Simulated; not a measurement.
# Zn5Sr, PBE: a self-consistent calculation at fixed positions

Program: an electronic-structure code (development build), plane waves with its own PAW datasets. The cell is a known structure type with other elements put in, at an estimated volume. It was generated, and needn't be a real material.

## Input

Lengths are in Å, energies in eV and positions fractional. Keys for the starting density, mixing and convergence are left out.

```yaml
crystal:
  lattice:
    - [2.742397, 4.749971, 0.0]
    - [-2.742397, 4.749971, 0.0]
    - [0.0, 0.0, 4.35394]
  atoms:
    - { symbol: Zn, position: [0.3333, 0.3334, 0.0] }
    - { symbol: Zn, position: [0.6666, 0.6667, 0.0] }
    - { symbol: Sr, position: [0.0, 0.0, 0.0] }
    - { symbol: Zn, position: [0.5, 0.5, 0.5] }
    - { symbol: Zn, position: [0.5, 0.0, 0.5] }
    - { symbol: Zn, position: [0.0, 0.5, 0.5] }
kpoints:
  mp_grid: { grid: [4, 4, 4], shift: [0.0, 0.0, 0.5] }
magnetization:
  spin_polarized: false
scf:
  occupations: { method: cold, width: 0.1332 }
  lower_state_search: "off"
hamiltonian:
  pseudopotentials: { kind: paw }
  xc: pbe
basis:
  ecutwfc: 420
```

## Result

- Free energy: -20140.5878 eV per cell, -3356.7646 eV per atom (its zero depends on the PAW datasets)
- Energy extrapolated to zero smearing: -20140.5876 eV per cell
- Valence electrons: 70
- k-points at the start of the run: 14
- Spin: not polarised

Electrons near each atom are the smooth valence density's integral over a sphere (radii in Å: Zn 1.40, Sr 1.40). The spheres may overlap, only waves up to 11 Å⁻¹ are summed, and the values aren't ionic charges.

| Atom | Electrons |
|---|---|
| Zn 1 | 11.36 |
| Zn 2 | 11.36 |
| Sr 3 | 8.10 |
| Zn 4 | 11.29 |
| Zn 5 | 11.30 |
| Zn 6 | 11.30 |

Long-wave Fourier components of the smooth valence density, as its integral over the cell times exp(-iG·r), in electrons:

| h k l | d, Å | Re | Im |
|---|---|---|---|
| 1 1 0 | 4.750 | -13.5 | 0.00 |
| 0 1 0 | 4.750 | -13.5 | 0.00 |
| 1 0 0 | 4.750 | -13.5 | 0.00 |
| 0 0 1 | 4.354 | -3.39 | 0.00 |
| 1 1 1 | 3.210 | 4.97 | 0.00 |
| 1 1 -1 | 3.210 | 4.97 | 0.00 |
| 0 1 1 | 3.210 | 4.96 | 0.00 |
| 0 1 -1 | 3.210 | 4.96 | 0.00 |
| 1 0 1 | 3.210 | 4.96 | 0.00 |
| 1 0 -1 | 3.210 | 4.96 | 0.00 |
| 1 2 0 | 2.742 | 12.0 | -0.01 |
| 2 1 0 | 2.742 | 12.0 | 0.01 |
| 1 -1 0 | 2.742 | 12.0 | 0.01 |
| 2 2 0 | 2.375 | 17.8 | 0.00 |

This state isn't known to be the ground state.
